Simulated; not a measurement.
# Pr2Sm2Se6, PBE +U: a self-consistent calculation at fixed positions

Program: an electronic-structure code (development build), plane waves with its own PAW datasets. The cell is a known structure type with other elements put in, at an estimated volume. It was generated, and needn't be a real material.

## Input

Lengths are in Å, energies in eV and positions fractional. Keys for the starting density, mixing and convergence are left out.

```yaml
crystal:
  lattice:
    - [4.01331141, 0.0, 0.0]
    - [2.00665521, -6.51116002, 0.0]
    - [0.0, 0.0, -9.88497855]
  atoms:
    - { symbol: Pr, position: [0.74823, 0.50354, 0.75] }
    - { symbol: Pr, position: [0.25177, 0.49646, 0.25] }
    - { symbol: Sm, position: [0.0, 0.0, 0.0] }
    - { symbol: Sm, position: [0.0, 0.0, 0.5] }
    - { symbol: Se, position: [0.35622, 0.28756, 0.93766] }
    - { symbol: Se, position: [0.64378, 0.71244, 0.43766] }
    - { symbol: Se, position: [0.64378, 0.71244, 0.06234] }
    - { symbol: Se, position: [0.35622, 0.28756, 0.56234] }
    - { symbol: Se, position: [0.08646, 0.82708, 0.75] }
    - { symbol: Se, position: [0.91354, 0.17292, 0.25] }
kpoints:
  mp_grid: { grid: [5, 3, 2], shift: [0.5, 0.0, 0.0] }
magnetization:
  spin_polarized: true
scf:
  occupations: { method: fermi_dirac }
hamiltonian:
  pseudopotentials: { kind: paw }
  xc: pbe
  hubbard:
    projectors: all-electron-ortho-atomic
    sites: [{ species: Pr, l: f, u: 7.32, j: 0.75 }]
basis:
  ecutwfc: 420
```

## Result

- Free energy: -63189.2195 eV per cell, -6318.9220 eV per atom (its zero depends on the PAW datasets)
- Energy extrapolated to zero smearing: -63189.0170 eV per cell
- Valence electrons: 154
- k-points at the start of the run: 16
- Spin: collinear
- Total spin moment of the cell: about 14.1 μB

Electrons near each atom are the smooth valence density's integral over a sphere (radii in Å: Pr 1.40, Sm 1.40, Se 1.40). The spheres may overlap, only waves up to 11 Å⁻¹ are summed, and the values aren't ionic charges. The spin moments are the program's own, from other spheres that don't overlap.

| Atom | Electrons | Spin moment, μB |
|---|---|---|
| Pr 1 | 10.28 | 1.98 |
| Pr 2 | 10.28 | 1.98 |
| Sm 3 | 13.83 | 5.21 |
| Sm 4 | 13.83 | 5.21 |
| Se 5 | 15.12 | -0.10 |
| Se 6 | 15.12 | -0.10 |
| Se 7 | 15.12 | -0.10 |
| Se 8 | 15.12 | -0.10 |
| Se 9 | 15.21 | -0.10 |
| Se 10 | 15.21 | -0.10 |

Long-wave Fourier components of the smooth valence density, as its integral over the cell times exp(-iG·r), in electrons:

| h k l | d, Å | Re | Im |
|---|---|---|---|
| 0 1 0 | 6.511 | 6.33 | 0.00 |
| 0 1 1 | 5.438 | -4.50 | 0.00 |
| 0 1 -1 | 5.438 | 4.50 | 0.00 |
| 0 0 2 | 4.942 | 17.9 | 0.00 |
| 0 1 2 | 3.937 | 16.5 | 0.00 |
| 0 1 -2 | 3.937 | 16.5 | 0.00 |
| 1 0 0 | 3.835 | 11.4 | 0.00 |
| 1 1 0 | 3.835 | 11.4 | 0.00 |
| 1 0 1 | 3.576 | 13.4 | 0.00 |
| 1 0 -1 | 3.576 | -13.4 | 0.00 |
| 1 1 1 | 3.576 | -13.4 | 0.00 |
| 1 1 -1 | 3.576 | 13.4 | 0.00 |
| 0 2 0 | 3.256 | -23.0 | 0.00 |
| 0 2 1 | 3.092 | -25.6 | 0.00 |

This state isn't known to be the ground state. An open f shell has many self-consistent states, and a run often ends in a higher one.
